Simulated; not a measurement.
# La2Se4V2O2, PBE: a self-consistent calculation at fixed positions

Program: an electronic-structure code (development build), plane waves with its own PAW datasets. The cell is strained, with displaced atoms. It was generated, and needn't be a real material.

## Input

Lengths are in Å, energies in eV and positions fractional. Keys for the starting density, mixing and convergence are left out.

```yaml
crystal:
  lattice:
    - [-0.000928, 3.868349, -0.004314]
    - [5.906484, -1.935572, 0.017165]
    - [0.00685, 0.00936, -8.413389]
  atoms:
    - { symbol: La, position: [0.159318, 0.458308, 0.797711] }
    - { symbol: La, position: [0.79515, 0.509005, 0.193035] }
    - { symbol: Se, position: [0.939618, 0.891865, 0.803614] }
    - { symbol: Se, position: [0.095554, 0.104429, 0.19453] }
    - { symbol: Se, position: [0.665433, 0.252394, 0.537716] }
    - { symbol: Se, position: [0.402548, 0.716148, 0.456925] }
    - { symbol: V, position: [0.483772, 0.986478, 0.994498] }
    - { symbol: V, position: [0.009069, 0.973429, 0.524745] }
    - { symbol: O, position: [0.67606, 0.31945, 0.930123] }
    - { symbol: O, position: [0.37817, 0.646997, 0.012906] }
kpoints:
  mp_grid: { grid: [5, 3, 2], shift: [0.5, 0.0, 0.0] }
magnetization:
  spin_polarized: false
scf:
  occupations: { method: fermi_dirac }
  lower_state_search: "off"
hamiltonian:
  pseudopotentials: { kind: paw }
  xc: pbe
basis:
  ecutwfc: 420
```

## Result

- Free energy: -41347.8889 eV per cell, -4134.7889 eV per atom (its zero depends on the PAW datasets)
- Energy extrapolated to zero smearing: -41347.6687 eV per cell
- Valence electrons: 124
- k-points at the start of the run: 16
- Spin: not polarised

Electrons near each atom are the smooth valence density's integral over a sphere (radii in Å: La 1.40, Se 1.40, V 1.40, O 0.95). The spheres may overlap, only waves up to 11 Å⁻¹ are summed, and the values aren't ionic charges.

| Atom | Electrons |
|---|---|
| La 1 | 8.46 |
| La 2 | 8.17 |
| Se 3 | 15.24 |
| Se 4 | 15.11 |
| Se 5 | 15.14 |
| Se 6 | 15.13 |
| V 7 | 12.26 |
| V 8 | 12.18 |
| O 9 | 5.73 |
| O 10 | 5.71 |

Long-wave Fourier components of the smooth valence density, as its integral over the cell times exp(-iG·r), in electrons:

| h k l | d, Å | Re | Im |
|---|---|---|---|
| 0 0 1 | 8.413 | -1.91 | 4.07 |
| 0 1 0 | 5.906 | 20.0 | 0.46 |
| 0 1 -1 | 4.838 | 5.36 | -2.88 |
| 0 1 1 | 4.830 | -4.34 | 0.89 |
| 0 0 2 | 4.207 | 20.8 | 0.78 |
| 1 -1 0 | 3.677 | 1.87 | 0.73 |
| 1 0 0 | 3.676 | 3.87 | 1.22 |
| 0 1 -2 | 3.429 | 19.6 | 7.39 |
| 0 1 2 | 3.424 | -11.2 | -1.04 |
| 1 -1 1 | 3.372 | 1.88 | -4.67 |
| 1 0 1 | 3.370 | -8.28 | 0.47 |
| 1 0 -1 | 3.366 | 8.27 | -7.73 |
| 1 -1 -1 | 3.366 | -1.59 | -0.39 |
| 0 2 0 | 2.953 | 3.50 | 0.75 |

This state isn't known to be the ground state.
